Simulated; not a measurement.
# Mo2Li2F8, r2SCAN: a self-consistent calculation at fixed positions

Program: an electronic-structure code (development build), plane waves with its own PAW datasets. The cell is a known structure type with other elements put in, then strained and with its atoms displaced. It was generated, and needn't be a real material.

## Input

Lengths are in Å, energies in eV and positions fractional. Keys for the starting density, mixing and convergence are left out.

```yaml
crystal:
  lattice:
    - [0.053797, 4.926113, 0.040095]
    - [4.794408, 0.053797, 0.103334]
    - [2.316637, 2.448256, -5.201426]
  atoms:
    - { symbol: Mo, position: [0.902868, 0.611327, 0.750528] }
    - { symbol: Mo, position: [0.112627, 0.371164, 0.243733] }
    - { symbol: Li, position: [0.350544, 0.117873, 0.773707] }
    - { symbol: Li, position: [0.612905, 0.917718, 0.220365] }
    - { symbol: F, position: [0.137161, 0.754544, 0.908681] }
    - { symbol: F, position: [0.274701, 0.979907, 0.405218] }
    - { symbol: F, position: [0.48988, 0.341147, 0.881601] }
    - { symbol: F, position: [0.838236, 0.651622, 0.418452] }
    - { symbol: F, position: [0.872978, 0.243384, 0.073944] }
    - { symbol: F, position: [0.753787, 0.026108, 0.583249] }
    - { symbol: F, position: [0.519558, 0.671452, 0.094477] }
    - { symbol: F, position: [0.155671, 0.3756, 0.611283] }
kpoints:
  mp_grid: { grid: [4, 4, 4], shift: [0.0, 0.5, 0.5] }
magnetization:
  spin_polarized: false
scf:
  occupations: { method: fermi_dirac }
  lower_state_search: "off"
hamiltonian:
  pseudopotentials: { kind: paw }
  xc: r2scan
basis:
  ecutwfc: 500
```

## Result

- Free energy: -16828.3039 eV per cell, -1402.3587 eV per atom (its zero depends on the PAW datasets)
- Energy extrapolated to zero smearing: -16828.1962 eV per cell
- Valence electrons: 90
- k-points at the start of the run: 32
- Spin: not polarised

Electrons near each atom are the smooth valence density's integral over a sphere (radii in Å: Mo 1.40, Li 1.40, F 0.96). The spheres may overlap, only waves up to 11 Å⁻¹ are summed, and the values aren't ionic charges.

| Atom | Electrons |
|---|---|
| Mo 1 | 12.88 |
| Mo 2 | 12.45 |
| Li 3 | 4.56 |
| Li 4 | 4.79 |
| F 5 | 6.80 |
| F 6 | 6.79 |
| F 7 | 6.77 |
| F 8 | 6.76 |
| F 9 | 6.81 |
| F 10 | 6.75 |
| F 11 | 6.76 |
| F 12 | 6.86 |

Long-wave Fourier components of the smooth valence density, as its integral over the cell times exp(-iG·r), in electrons:

| h k l | d, Å | Re | Im |
|---|---|---|---|
| 0 0 1 | 5.269 | 1.03 | 1.96 |
| 1 0 0 | 4.488 | 15.0 | -0.80 |
| 1 0 1 | 4.436 | -12.1 | 0.80 |
| 0 1 0 | 4.431 | -12.8 | -0.50 |
| 0 1 1 | 4.294 | -12.6 | -3.90 |
| 1 1 1 | 3.472 | 0.95 | -0.77 |
| 1 -1 0 | 3.397 | -3.66 | 1.11 |
| 1 1 0 | 2.955 | -15.5 | -0.05 |
| 0 1 -1 | 2.891 | -4.92 | 2.00 |
| 1 0 -1 | 2.881 | -4.06 | -2.10 |
| 1 -1 1 | 2.880 | 13.0 | 0.51 |
| 1 1 2 | 2.846 | 15.3 | 0.15 |
| 1 0 2 | 2.839 | 3.26 | 2.22 |
| 1 -1 -1 | 2.831 | -17.7 | 1.80 |

This state isn't known to be the ground state.
